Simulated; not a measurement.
# Ge2H6Li4, PBE with spin-orbit coupling: a self-consistent calculation at fixed positions

Program: an electronic-structure code (development build), plane waves with its own PAW datasets. The cell is a known structure type with other elements put in, at an estimated volume. It was generated, and needn't be a real material.

## Input

Lengths are in Å, energies in eV and positions fractional. Keys for the starting density, mixing and convergence are left out.

```yaml
crystal:
  lattice:
    - [0.0, 5.287826, 0.0]
    - [4.647228, -2.643913, 0.0]
    - [0.0, 0.0, -4.672312]
  atoms:
    - { symbol: Ge, position: [0.1782, 0.0, 0.5] }
    - { symbol: Ge, position: [0.8218, 0.0, 0.0] }
    - { symbol: H, position: [0.1315, 0.0, 0.1297] }
    - { symbol: H, position: [0.8685, 0.0, 0.6297] }
    - { symbol: Li, position: [0.5198, 0.3516, 0.9847] }
    - { symbol: Li, position: [0.4802, 0.6484, 0.4847] }
    - { symbol: Li, position: [0.1682, 0.6484, 0.9847] }
    - { symbol: Li, position: [0.8318, 0.3516, 0.4847] }
    - { symbol: H, position: [0.4695, 0.3044, 0.5914] }
    - { symbol: H, position: [0.5305, 0.6956, 0.0914] }
    - { symbol: H, position: [0.1651, 0.6956, 0.5914] }
    - { symbol: H, position: [0.8349, 0.3044, 0.0914] }
kpoints:
  mp_grid: { grid: [4, 4, 4], shift: [0.0, 0.5, 0.5] }
magnetization:
  noncollinear: true
  spin_orbit: true
scf:
  occupations: { method: fermi_dirac }
hamiltonian:
  pseudopotentials: { kind: paw_fr }
  xc: pbe
basis:
  ecutwfc: 420
```

## Result

- Free energy: -9500.8393 eV per cell, -791.7366 eV per atom (its zero depends on the PAW datasets)
- Energy extrapolated to zero smearing: -9500.8052 eV per cell
- Valence electrons: 46
- k-points at the start of the run: 12
- Spin: spinor wavefunctions, with every site's spin moment under 0.01 μB

Electrons near each atom are the smooth valence density's integral over a sphere (radii in Å: Ge 1.40, H 0.66, Li 1.40). The spheres may overlap, only waves up to 11 Å⁻¹ are summed, and the values aren't ionic charges.

| Atom | Electrons |
|---|---|
| Ge 1 | 13.25 |
| Ge 2 | 13.25 |
| H 3 | 0.67 |
| H 4 | 0.67 |
| Li 5 | 2.87 |
| Li 6 | 2.87 |
| Li 7 | 2.87 |
| Li 8 | 2.87 |
| H 9 | 0.70 |
| H 10 | 0.70 |
| H 11 | 0.70 |
| H 12 | 0.70 |

Long-wave Fourier components of the smooth valence density, as its integral over the cell times exp(-iG·r), in electrons:

| h k l | d, Å | Re | Im |
|---|---|---|---|
| 0 1 0 | 4.647 | 18.4 | 0.00 |
| 1 0 0 | 4.596 | 8.17 | 0.00 |
| 1 -1 0 | 4.596 | 8.17 | 0.00 |
| 1 0 1 | 3.276 | 0.34 | 15.9 |
| 1 0 -1 | 3.276 | -0.34 | 15.9 |
| 1 -1 1 | 3.276 | 0.34 | 15.9 |
| 1 -1 -1 | 3.276 | -0.34 | 15.9 |
| 1 1 0 | 2.673 | 13.6 | 0.00 |
| 1 -2 0 | 2.673 | 13.6 | 0.00 |
| 2 -1 0 | 2.644 | -15.4 | 0.00 |
| 0 0 2 | 2.336 | 23.5 | -1.90 |
| 0 2 0 | 2.324 | 14.1 | 0.00 |
| 1 1 1 | 2.320 | -2.24 | 17.8 |
| 1 1 -1 | 2.320 | 2.24 | 17.8 |

This state isn't known to be the ground state.
